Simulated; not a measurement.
# Lu2Ru4, a composed functional: a self-consistent calculation at fixed positions

Program: an electronic-structure code (development build), plane waves with its own PAW datasets. The cell is a known structure type with other elements put in, then strained and with its atoms displaced. It was generated, and needn't be a real material.

## Input

Lengths are in Å, energies in eV and positions fractional. Keys for the starting density, mixing and convergence are left out.

```yaml
crystal:
  lattice:
    - [-0.034242, 3.611695, 3.763559]
    - [3.688497, -0.023592, 3.752908]
    - [3.712285, 3.624832, -0.04738]
  atoms:
    - { symbol: Lu, position: [0.002839, 0.994728, 0.994701] }
    - { symbol: Lu, position: [0.238706, 0.264953, 0.249549] }
    - { symbol: Ru, position: [0.616128, 0.614579, 0.63669] }
    - { symbol: Ru, position: [0.113644, 0.650872, 0.614962] }
    - { symbol: Ru, position: [0.647004, 0.617177, 0.123801] }
    - { symbol: Ru, position: [0.624655, 0.115026, 0.611765] }
kpoints:
  mp_grid: { grid: [3, 3, 3], shift: [0, 0, 0] }
magnetization:
  spin_polarized: false
scf:
  occupations: { method: fermi_dirac, width: 0.0609 }
hamiltonian:
  pseudopotentials: { kind: paw }
  xc:
    exchange: hjs_pbesol
    correlation: pbesol
    exx: { coeff: 0.327, omega: 0.163 }
basis:
  ecutwfc: 420
```

## Result

The hybrid ran on the mesh above. Its free energy and density were then corrected to a 4×4×4 mesh, by adding the change that a PBEsol run showed between the two meshes.

- Free energy: -52670.1514 eV per cell, -8778.3586 eV per atom (its zero depends on the PAW datasets)
- Valence electrons: 114
- k-points at the start of the run: 14
- Spin: not polarised

Electrons near each atom are the smooth valence density's integral over a sphere (radii in Å: Lu 1.40, Ru 1.40). The spheres may overlap, only waves up to 11 Å⁻¹ are summed, and the values aren't ionic charges.

| Atom | Electrons |
|---|---|
| Lu 1 | 22.96 |
| Lu 2 | 22.96 |
| Ru 3 | 15.39 |
| Ru 4 | 15.40 |
| Ru 5 | 15.38 |
| Ru 6 | 15.40 |

Long-wave Fourier components of the smooth valence density, as the integral over the cell of the density times exp(-iG·r), in electrons:

| h k l | d, Å | Re | Im |
|---|---|---|---|
| 0 0 1 | 4.314 | 2.37 | -2.79 |
| 1 0 0 | 4.293 | 5.67 | -1.88 |
| 0 1 0 | 4.279 | 2.02 | -1.26 |
| 1 1 1 | 4.242 | 3.26 | 4.02 |
| 1 1 0 | 3.781 | 0.68 | 0.80 |
| 0 1 1 | 3.717 | -3.51 | 2.96 |
| 1 0 1 | 3.630 | 0.78 | -1.24 |
| 1 0 -1 | 2.672 | 31.7 | 1.85 |
| 0 1 -1 | 2.632 | 31.1 | -2.45 |
| 1 2 1 | 2.631 | 31.4 | -5.12 |
| 2 1 1 | 2.606 | 30.9 | -0.55 |
| 1 -1 0 | 2.601 | 31.0 | -1.28 |
| 1 1 2 | 2.593 | 30.8 | 4.02 |
| 1 1 -1 | 2.284 | 21.6 | -26.7 |

This state isn't known to be the ground state.
